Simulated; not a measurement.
# Zn16O16, PBE +U: a self-consistent calculation at fixed positions

Program: an electronic-structure code (development build), plane waves with its own PAW datasets. The cell is a crystal's, with a point defect. It was generated, and needn't be a real material.

## Input

Lengths are in Å, energies in eV and positions fractional. Keys for the starting density, mixing and convergence are left out.

```yaml
crystal:
  lattice:
    - [6.4622852, 0.0, 0.0]
    - [-3.2311426, 5.59650315, 0.0]
    - [0.0, 0.0, 10.4365906]
  atoms:
    - { symbol: Zn, position: [0.166666667, 0.833333333, 0.0] }
    - { symbol: Zn, position: [0.166666667, 0.833333333, 0.5] }
    - { symbol: Zn, position: [0.182207869, 0.341103935, 0.002820728] }
    - { symbol: Zn, position: [0.166666667, 0.333333333, 0.5] }
    - { symbol: Zn, position: [0.658896065, 0.817792131, 0.002820728] }
    - { symbol: Zn, position: [0.666666667, 0.833333333, 0.5] }
    - { symbol: Zn, position: [0.658896065, 0.341103935, 0.002820728] }
    - { symbol: Zn, position: [0.666666667, 0.333333333, 0.5] }
    - { symbol: Zn, position: [0.333333333, 0.666666667, 0.25] }
    - { symbol: Zn, position: [0.333333333, 0.666666667, 0.75] }
    - { symbol: Zn, position: [0.333333333, 0.166666667, 0.25] }
    - { symbol: Zn, position: [0.333333333, 0.166666667, 0.75] }
    - { symbol: Zn, position: [0.833333333, 0.666666667, 0.25] }
    - { symbol: Zn, position: [0.833333333, 0.666666667, 0.75] }
    - { symbol: Zn, position: [0.833333333, 0.166666667, 0.25] }
    - { symbol: Zn, position: [0.833333333, 0.166666667, 0.741201783] }
    - { symbol: O, position: [0.166666667, 0.833333333, 0.1895] }
    - { symbol: O, position: [0.166666667, 0.833333333, 0.6895] }
    - { symbol: O, position: [0.166666667, 0.333333333, 0.1895] }
    - { symbol: O, position: [0.166666667, 0.333333333, 0.6895] }
    - { symbol: O, position: [0.666666667, 0.833333333, 0.1895] }
    - { symbol: O, position: [0.666666667, 0.833333333, 0.6895] }
    - { symbol: O, position: [0.666666667, 0.333333333, 0.1895] }
    - { symbol: O, position: [0.666666667, 0.333333333, 0.6895] }
    - { symbol: O, position: [0.333333333, 0.666666667, 0.4395] }
    - { symbol: O, position: [0.333333333, 0.666666667, 0.9395] }
    - { symbol: O, position: [0.333333333, 0.166666667, 0.4395] }
    - { symbol: O, position: [0.333333333, 0.166666667, 0.9395] }
    - { symbol: O, position: [0.833333333, 0.666666667, 0.4395] }
    - { symbol: O, position: [0.833333333, 0.666666667, 0.9395] }
    - { symbol: O, position: [0.833333333, 0.166666667, 0.4395] }
    - { symbol: O, position: [0.833333333, 0.166666667, 0.9395], spin: 1.0 }
kpoints:
  mp_grid: { grid: [3, 3, 2], shift: [0.0, 0.0, 0.0] }
magnetization:
  spin_polarized: true
scf:
  occupations: { method: fermi_dirac, width: 0.0762 }
hamiltonian:
  pseudopotentials: { kind: paw }
  xc: pbe
  hubbard:
    projectors: all-electron-ortho-atomic
    sites: [{ species: O, l: p, u_eff: 7.98 }]
basis:
  ecutwfc: 420
total_charge: 1
```

## Result

- Free energy: -62162.2937 eV per cell, -1942.5717 eV per atom (its zero depends on the PAW datasets)
- Energy extrapolated to zero smearing: -62162.2925 eV per cell
- Valence electrons: 287
- k-points at the start of the run: 6
- Spin: collinear

Electrons near each atom are the smooth valence density's integral over a sphere (radii in Å: Zn 1.40, O 0.95). The spheres may overlap, only waves up to 11 Å⁻¹ are summed, and the values aren't ionic charges. The spin moments are the program's own, from other spheres that don't overlap.

| Atom | Electrons | Spin moment, μB |
|---|---|---|
| Zn 1 | 11.79 | 0.00 |
| Zn 2 | 11.80 | 0.00 |
| Zn 3 | 11.80 | 0.02 |
| Zn 4 | 11.79 | 0.00 |
| Zn 5 | 11.80 | 0.02 |
| Zn 6 | 11.79 | 0.00 |
| Zn 7 | 11.80 | 0.02 |
| Zn 8 | 11.79 | 0.00 |
| Zn 9 | 11.80 | 0.00 |
| Zn 10 | 11.79 | 0.00 |
| Zn 11 | 11.80 | 0.00 |
| Zn 12 | 11.79 | 0.00 |
| Zn 13 | 11.80 | 0.00 |
| Zn 14 | 11.79 | 0.00 |
| Zn 15 | 11.79 | 0.00 |
| Zn 16 | 11.74 | 0.06 |
| O 17 | 5.82 | 0.00 |
| O 18 | 5.82 | 0.00 |
| O 19 | 5.82 | 0.01 |
| O 20 | 5.83 | 0.02 |
| O 21 | 5.82 | 0.01 |
| O 22 | 5.83 | 0.02 |
| O 23 | 5.82 | 0.01 |
| O 24 | 5.83 | 0.02 |
| O 25 | 5.82 | 0.00 |
| O 26 | 5.83 | 0.00 |
| O 27 | 5.82 | 0.00 |
| O 28 | 5.83 | 0.00 |
| O 29 | 5.82 | 0.00 |
| O 30 | 5.83 | 0.00 |
| O 31 | 5.82 | 0.00 |
| O 32 | 5.56 | 0.69 |

Long-wave Fourier components of the smooth valence density, as its integral over the cell times exp(-iG·r), in electrons:

| h k l | d, Å | Re | Im |
|---|---|---|---|
| 0 0 1 | 10.437 | -0.85 | -0.73 |
| 0 1 0 | 5.596 | -1.88 | 1.28 |
| 1 0 0 | 5.596 | -1.88 | -1.28 |
| 1 -1 0 | 5.596 | 1.88 | -1.28 |
| 0 0 2 | 5.218 | -0.10 | -2.34 |
| 0 1 1 | 4.932 | -2.36 | 1.71 |
| 0 1 -1 | 4.932 | -1.84 | 1.60 |
| 1 0 1 | 4.932 | -1.84 | -1.60 |
| 1 0 -1 | 4.932 | -2.36 | -1.71 |
| 1 -1 1 | 4.932 | 2.36 | -1.71 |
| 1 -1 -1 | 4.932 | 1.84 | -1.60 |
| 0 1 2 | 3.817 | -2.86 | 0.57 |
| 0 1 -2 | 3.817 | -0.37 | 1.34 |
| 1 0 2 | 3.817 | -0.37 | -1.34 |

This state isn't known to be the ground state.
